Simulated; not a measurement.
# Zr2CuMgO5, LDA: a self-consistent calculation at fixed positions

Program: an electronic-structure code (development build), plane waves with its own PAW datasets. The cell is a crystal's, with a point defect. It was generated, and needn't be a real material.

## Input

Lengths are in Å, energies in eV and positions fractional. Keys for the starting density, mixing and convergence are left out.

```yaml
crystal:
  lattice:
    - [0.115661, 4.982155, -0.146542]
    - [5.372121, 0.117041, 0.043366]
    - [2.713673, 2.652471, -3.773083]
  atoms:
    - { symbol: Zr, position: [0.251385, 0.77875, 0.487179] }
    - { symbol: Zr, position: [0.759078, 0.262152, 0.482968] }
    - { symbol: Cu, position: [0.003237, 0.005114, 0.004034] }
    - { symbol: Mg, position: [0.504454, 0.511955, 0.982322] }
    - { symbol: O, position: [0.23441, 0.212962, 0.51941] }
    - { symbol: O, position: [0.783077, 0.761559, 0.473356] }
    - { symbol: O, position: [0.184217, 0.225339, 0.064674] }
    - { symbol: O, position: [0.764678, 0.740094, 0.998749] }
    - { symbol: O, position: [0.24771, 0.801882, 0.021015] }
kpoints:
  mp_grid: { grid: [5, 4, 5], shift: [0.0, 0.5, 0.0] }
magnetization:
  spin_polarized: false
scf:
  occupations: { method: fermi_dirac }
  lower_state_search: "off"
hamiltonian:
  pseudopotentials: { kind: paw }
  xc: lda
total_charge: -1
basis:
  ecutwfc: 420
```

## Result

- Free energy: -19375.7806 eV per cell, -2152.8645 eV per atom (its zero depends on the PAW datasets)
- Energy extrapolated to zero smearing: -19375.6891 eV per cell
- Valence electrons: 84
- k-points at the start of the run: 50
- Spin: not polarised

Electrons near each atom are the smooth valence density's integral over a sphere (radii in Å: Zr 1.40, Cu 1.40, Mg 1.40, O 0.95). The spheres may overlap, only waves up to 11 Å⁻¹ are summed, and the values aren't ionic charges.

| Atom | Electrons |
|---|---|
| Zr 1 | 9.93 |
| Zr 2 | 9.95 |
| Cu 3 | 21.74 |
| Mg 4 | 10.62 |
| O 5 | 5.73 |
| O 6 | 5.78 |
| O 7 | 5.78 |
| O 8 | 5.72 |
| O 9 | 5.91 |

Long-wave Fourier components of the smooth valence density, as its integral over the cell times exp(-iG·r), in electrons:

| h k l | d, Å | Re | Im |
|---|---|---|---|
| 0 1 0 | 4.389 | 12.9 | 5.12 |
| 0 1 1 | 4.314 | 7.67 | 3.62 |
| 1 0 1 | 4.247 | 7.72 | -6.53 |
| 1 0 0 | 4.027 | 12.6 | -4.83 |
| 1 1 1 | 3.734 | 13.6 | -2.55 |
| 0 0 1 | 3.716 | 13.8 | -3.74 |
| 1 -1 0 | 3.567 | 23.9 | -3.19 |
| 0 2 1 | 2.684 | 27.3 | 1.03 |
| 1 1 2 | 2.675 | 17.7 | -2.07 |
| 1 -1 1 | 2.645 | 26.1 | 1.77 |
| 1 1 0 | 2.595 | 18.5 | -6.50 |
| 1 -1 -1 | 2.508 | 24.8 | 1.40 |
| 2 0 1 | 2.486 | 25.2 | -1.30 |
| 1 2 2 | 2.299 | 9.32 | 0.03 |

This state isn't known to be the ground state.
